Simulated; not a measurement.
# O5Gd2Na2Ca3Ge, RPBE: a self-consistent calculation at fixed positions

Program: an electronic-structure code (development build), plane waves with its own PAW datasets. The cell is a stack of two films. It was generated, and needn't be a real material.

## Input

Lengths are in Å, energies in eV and positions fractional. Keys for the starting density, mixing and convergence are left out.

```yaml
crystal:
  lattice:
    - [4.667306, 0.004858, 0.011852]
    - [-0.004858, -4.662889, -0.008375]
    - [0.026337, 0.018611, 10.370325]
  atoms:
    - { symbol: O, position: [0.948539, 0.177067, 0.40346] }
    - { symbol: O, position: [0.009197, 0.613704, 0.160029] }
    - { symbol: O, position: [0.453058, 0.221268, 0.090363] }
    - { symbol: O, position: [0.46367, 0.615699, 0.352202] }
    - { symbol: Gd, position: [0.514744, 0.714359, 0.135379] }
    - { symbol: Gd, position: [0.04208, 0.668533, 0.367417] }
    - { symbol: Na, position: [0.003814, 0.199866, 0.098401] }
    - { symbol: Na, position: [0.425242, 0.157456, 0.366838] }
    - { symbol: Ca, position: [0.238446, 0.07437, 0.860256] }
    - { symbol: Ca, position: [0.290304, 0.672948, 0.615184] }
    - { symbol: Ca, position: [0.790621, 0.088065, 0.632711] }
    - { symbol: Ge, position: [0.783569, 0.562695, 0.853024] }
    - { symbol: O, position: [0.253697, 0.148479, 0.609888] }
kpoints:
  mp_grid: { grid: [4, 4, 2], shift: [0.0, 0.0, 0.0] }
magnetization:
  spin_polarized: false
scf:
  occupations: { method: fermi_dirac }
  lower_state_search: "off"
hamiltonian:
  pseudopotentials: { kind: paw }
  xc: rpbe
total_charge: 2
basis:
  ecutwfc: 420
```

## Result

- Free energy: -34287.8706 eV per cell, -2637.5285 eV per atom (its zero depends on the PAW datasets)
- Energy extrapolated to zero smearing: -34287.0662 eV per cell
- Valence electrons: 126
- k-points at the start of the run: 20
- Spin: not polarised

Electrons near each atom are the smooth valence density's integral over a sphere (radii in Å: O 0.95, Gd 1.40, Na 1.40, Ca 1.40, Ge 1.40). The spheres may overlap, only waves up to 11 Å⁻¹ are summed, and the values aren't ionic charges.

| Atom | Electrons |
|---|---|
| O 1 | 5.54 |
| O 2 | 5.63 |
| O 3 | 5.55 |
| O 4 | 5.69 |
| Gd 5 | 15.76 |
| Gd 6 | 16.14 |
| Na 7 | 8.65 |
| Na 8 | 8.51 |
| Ca 9 | 8.35 |
| Ca 10 | 8.53 |
| Ca 11 | 8.54 |
| Ge 12 | 12.60 |
| O 13 | 5.62 |

Long-wave Fourier components of the smooth valence density, as its integral over the cell times exp(-iG·r), in electrons:

| h k l | d, Å | Re | Im |
|---|---|---|---|
| 0 0 1 | 10.370 | -2.93 | -18.3 |
| 0 0 2 | 5.185 | -4.72 | -0.71 |
| 1 0 0 | 4.667 | 3.46 | -8.79 |
| 0 1 0 | 4.663 | -6.18 | 7.95 |
| 1 0 1 | 4.264 | -13.3 | 13.0 |
| 0 1 -1 | 4.258 | -15.7 | -8.00 |
| 1 0 -1 | 4.248 | -1.33 | 7.14 |
| 0 1 1 | 4.247 | 4.13 | 8.32 |
| 1 0 2 | 3.478 | -2.24 | 9.07 |
| 0 1 -2 | 3.473 | 8.98 | -0.98 |
| 0 1 2 | 3.461 | 3.68 | -19.8 |
| 1 0 -2 | 3.460 | 4.65 | -15.3 |
| 0 0 3 | 3.457 | -0.50 | -16.6 |
| 1 -1 0 | 3.302 | -0.28 | -4.93 |

This state isn't known to be the ground state.
